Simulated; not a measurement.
# Sr2Tb2As2S8, LDA: a self-consistent calculation at fixed positions

Program: an electronic-structure code (development build), plane waves with its own PAW datasets. The cell is a known structure type with other elements put in, then strained and with its atoms displaced. It was generated, and needn't be a real material.

## Input

Lengths are in Å, energies in eV and positions fractional. Keys for the starting density, mixing and convergence are left out.

```yaml
crystal:
  lattice:
    - [-10.508802, 0.218305, 0.091861]
    - [0.077684, -5.062214, 3.264259]
    - [-0.139825, 5.13252, 3.367811]
  atoms:
    - { symbol: Sr, position: [0.746923, 0.788053, 0.421594] }
    - { symbol: Sr, position: [0.248413, 0.461669, 0.791713] }
    - { symbol: Tb, position: [0.479938, 0.020103, 0.049363] }
    - { symbol: Tb, position: [0.988024, 0.041894, 0.053301] }
    - { symbol: As, position: [0.260415, 0.80347, 0.33469] }
    - { symbol: As, position: [0.76367, 0.362079, 0.805248] }
    - { symbol: S, position: [0.424152, 0.61426, 0.185266] }
    - { symbol: S, position: [0.573119, 0.150507, 0.585366] }
    - { symbol: S, position: [0.074958, 0.570675, 0.189241] }
    - { symbol: S, position: [0.92168, 0.192106, 0.628196] }
    - { symbol: S, position: [0.256828, 0.834854, 0.705684] }
    - { symbol: S, position: [0.749253, 0.746695, 0.857878] }
    - { symbol: S, position: [0.757762, 0.329108, 0.110543] }
    - { symbol: S, position: [0.252047, 0.135618, 0.31095] }
kpoints:
  mp_grid: { grid: [2, 3, 3], shift: [0.5, 0.0, 0.5] }
magnetization:
  spin_polarized: false
scf:
  occupations: { method: fermi_dirac, width: 0.0461 }
  lower_state_search: "off"
hamiltonian:
  pseudopotentials: { kind: paw }
  xc: lda
basis:
  ecutwfc: 420
```

## Result

- Free energy: -42861.3909 eV per cell, -3061.5279 eV per atom (its zero depends on the PAW datasets)
- Energy extrapolated to zero smearing: -42861.0214 eV per cell
- Valence electrons: 136
- k-points at the start of the run: 9
- Spin: not polarised

Electrons near each atom are the smooth valence density's integral over a sphere (radii in Å: Sr 1.40, Tb 1.40, As 1.40, S 1.32). The spheres may overlap, only waves up to 11 Å⁻¹ are summed, and the values aren't ionic charges.

| Atom | Electrons |
|---|---|
| Sr 1 | 8.17 |
| Sr 2 | 8.20 |
| Tb 3 | 16.80 |
| Tb 4 | 16.77 |
| As 5 | 14.84 |
| As 6 | 15.00 |
| S 7 | 5.50 |
| S 8 | 5.23 |
| S 9 | 5.27 |
| S 10 | 5.55 |
| S 11 | 5.46 |
| S 12 | 5.39 |
| S 13 | 5.70 |
| S 14 | 5.54 |

Long-wave Fourier components of the smooth valence density, as its integral over the cell times exp(-iG·r), in electrons:

| h k l | d, Å | Re | Im |
|---|---|---|---|
| 1 0 0 | 10.501 | 0.14 | -0.93 |
| 0 0 1 | 5.609 | 23.1 | -7.44 |
| 0 1 0 | 5.506 | 21.2 | -0.29 |
| 2 0 0 | 5.250 | -17.1 | 10.7 |
| 0 1 -1 | 5.093 | -8.31 | 4.58 |
| 1 0 1 | 5.027 | -17.6 | 7.97 |
| 1 -1 0 | 4.893 | -21.9 | -1.11 |
| 1 0 -1 | 4.871 | 21.1 | 4.26 |
| 1 1 0 | 4.860 | 15.2 | -11.9 |
| 1 -1 1 | 4.660 | -2.38 | -0.44 |
| 1 1 -1 | 4.509 | 3.73 | -4.85 |
| 2 0 1 | 3.907 | 27.2 | -8.45 |
| 2 -1 0 | 3.815 | 28.8 | 18.4 |
| 2 1 0 | 3.784 | 31.0 | -9.25 |

This state isn't known to be the ground state.
